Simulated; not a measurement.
# O10Sr2CsTa3, a composed functional: a self-consistent calculation at fixed positions

Program: an electronic-structure code (development build), plane waves with its own PAW datasets. The cell is strained, with displaced atoms. It was generated, and needn't be a real material.

## Input

Lengths are in Å, energies in eV and positions fractional. Keys for the starting density, mixing and convergence are left out.

```yaml
crystal:
  lattice:
    - [3.9121026, 0.0152348, 0.01091667]
    - [0.0152348, 3.9715675, -0.00777573]
    - [0.04349841, -0.03098305, 15.55700373]
  atoms:
    - { symbol: O, position: [0.01250839, 0.49756369, 0.2567318] }
    - { symbol: O, position: [0.4880806, 0.00443702, 0.25631426] }
    - { symbol: O, position: [0.998266, 0.50134054, 0.74414647] }
    - { symbol: O, position: [0.49843571, 0.00110317, 0.7416221] }
    - { symbol: Sr, position: [0.50419793, 0.49715742, 0.145279] }
    - { symbol: Sr, position: [0.5066851, 0.49584917, 0.85528883] }
    - { symbol: O, position: [0.99622244, 0.99539368, 0.3977461] }
    - { symbol: O, position: [0.00820853, 0.01234186, 0.60542282] }
    - { symbol: Cs, position: [0.50127074, 0.50534049, 0.50029427] }
    - { symbol: Ta, position: [0.99015548, 0.9993782, 0.28064492] }
    - { symbol: Ta, position: [0.98859461, 0.00334048, 0.71494303] }
    - { symbol: O, position: [0.99831251, 0.00526664, 0.12676563] }
    - { symbol: O, position: [0.99385341, 0.00947611, 0.87066777] }
    - { symbol: O, position: [0.99778489, 0.4929523, 0.00256638] }
    - { symbol: O, position: [0.49087169, 0.9957017, 2.306e-05] }
    - { symbol: Ta, position: [0.00343626, 0.9932841, 0.99961125] }
kpoints:
  mp_grid: { grid: [5, 5, 2], shift: [0.0, 0.0, 0.0] }
magnetization:
  spin_polarized: false
scf:
  occupations: { method: cold, width: 0.0712 }
  lower_state_search: "off"
hamiltonian:
  pseudopotentials: { kind: paw }
  xc: { exchange: { rpbe: 0.37, slater: 0.63 }, correlation: pbe }
basis:
  ecutwfc: 420
```

## Result

- Free energy: -47197.6277 eV per cell, -2949.8517 eV per atom (its zero depends on the PAW datasets)
- Energy extrapolated to zero smearing: -47197.6277 eV per cell
- Valence electrons: 128
- k-points at the start of the run: 26
- Spin: not polarised

Electrons near each atom are the smooth valence density's integral over a sphere (radii in Å: O 0.95, Sr 1.40, Cs 1.40, Ta 1.40). The spheres may overlap, only waves up to 11 Å⁻¹ are summed, and the values aren't ionic charges.

| Atom | Electrons |
|---|---|
| O 1 | 5.73 |
| O 2 | 5.76 |
| O 3 | 5.72 |
| O 4 | 5.75 |
| Sr 5 | 8.05 |
| Sr 6 | 8.05 |
| O 7 | 5.65 |
| O 8 | 5.79 |
| Cs 9 | 6.67 |
| Ta 10 | 11.94 |
| Ta 11 | 12.27 |
| O 12 | 5.67 |
| O 13 | 5.65 |
| O 14 | 5.75 |
| O 15 | 5.79 |
| Ta 16 | 12.07 |

Long-wave Fourier components of the smooth valence density, as the integral over the cell of the density times exp(-iG·r), in electrons:

| h k l | d, Å | Re | Im |
|---|---|---|---|
| 0 0 1 | 15.557 | 20.3 | 0.03 |
| 0 0 2 | 7.778 | -15.3 | -0.85 |
| 0 0 3 | 5.186 | 11.5 | 0.01 |
| 0 1 0 | 3.971 | 28.8 | -0.95 |
| 1 0 0 | 3.912 | 28.6 | 0.47 |
| 0 0 4 | 3.889 | 24.5 | 0.60 |
| 0 1 -1 | 3.852 | 0.40 | -0.34 |
| 0 1 1 | 3.844 | 1.28 | 0.04 |
| 1 0 1 | 3.799 | 0.16 | -0.05 |
| 1 0 -1 | 3.789 | 1.77 | -0.12 |
| 0 1 -2 | 3.543 | -4.82 | 1.14 |
| 0 1 2 | 3.531 | -5.62 | 0.30 |
| 1 0 2 | 3.503 | -5.61 | -1.03 |
| 1 0 -2 | 3.487 | -4.65 | -0.29 |

This state isn't known to be the ground state.
